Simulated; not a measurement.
# K2SiF6, r2SCAN: a self-consistent calculation at fixed positions

Program: an electronic-structure code (development build), plane waves with its own PAW datasets. The cell matches entry 9011290 of the Crystallography Open Database, at 0.976 times its volume per atom.

## Input

Lengths are in Å, energies in eV and positions fractional. Keys for the starting density, mixing and convergence are left out.

```yaml
crystal:
  lattice:
    - [0.0, 4.03781629, 4.03781629]
    - [4.03781629, 0.0, 4.03781629]
    - [4.03781629, 4.03781629, 0.0]
  atoms:
    - { symbol: K, position: [0.25, 0.25, 0.25] }
    - { symbol: K, position: [0.75, 0.75, 0.75] }
    - { symbol: Si, position: [0.0, 0.0, 0.0] }
    - { symbol: F, position: [0.7933, 0.2067, 0.2067] }
    - { symbol: F, position: [0.2067, 0.7933, 0.2067] }
    - { symbol: F, position: [0.2067, 0.7933, 0.7933] }
    - { symbol: F, position: [0.7933, 0.2067, 0.7933] }
    - { symbol: F, position: [0.2067, 0.2067, 0.7933] }
    - { symbol: F, position: [0.7933, 0.7933, 0.2067] }
kpoints:
  mp_grid: { grid: [4, 4, 4], shift: [0.0, 0.0, 0.0] }
magnetization:
  spin_polarized: false
scf:
  occupations: { method: fermi_dirac }
  lower_state_search: "off"
hamiltonian:
  pseudopotentials: { kind: paw }
  xc: r2scan
basis:
  ecutwfc: 500
```

## Result

- Free energy: -8595.8488 eV per cell, -955.0943 eV per atom (its zero depends on the PAW datasets)
- Energy extrapolated to zero smearing: -8595.8488 eV per cell
- Valence electrons: 64
- k-points at the start of the run: 8
- Spin: not polarised

Electrons near each atom are the smooth valence density's integral over a sphere (radii in Å: K 1.40, Si 1.40, F 0.96). The spheres may overlap, only waves up to 11 Å⁻¹ are summed, and the values aren't ionic charges.

| Atom | Electrons |
|---|---|
| K 1 | 7.81 |
| K 2 | 7.81 |
| Si 3 | 8.66 |
| F 4 | 6.85 |
| F 5 | 6.85 |
| F 6 | 6.85 |
| F 7 | 6.85 |
| F 8 | 6.85 |
| F 9 | 6.85 |

Long-wave Fourier components of the smooth valence density, as its integral over the cell times exp(-iG·r), in electrons:

| h k l | d, Å | Re | Im |
|---|---|---|---|
| 0 0 1 | 4.662 | 12.3 | 0.00 |
| 0 1 0 | 4.662 | 12.3 | 0.00 |
| 1 0 0 | 4.662 | 12.3 | 0.00 |
| 1 1 1 | 4.662 | 12.3 | 0.00 |
| 0 1 1 | 4.038 | 3.33 | 0.00 |
| 1 0 1 | 4.038 | 3.33 | 0.00 |
| 1 1 0 | 4.038 | 3.33 | 0.00 |
| 0 1 -1 | 2.855 | 2.73 | 0.00 |
| 1 0 -1 | 2.855 | 2.73 | 0.00 |
| 1 1 2 | 2.855 | 2.73 | 0.00 |
| 1 -1 0 | 2.855 | 2.73 | 0.00 |
| 1 2 1 | 2.855 | 2.73 | 0.00 |
| 2 1 1 | 2.855 | 2.73 | 0.00 |
| 0 1 2 | 2.435 | -1.48 | 0.00 |

This state isn't known to be the ground state.
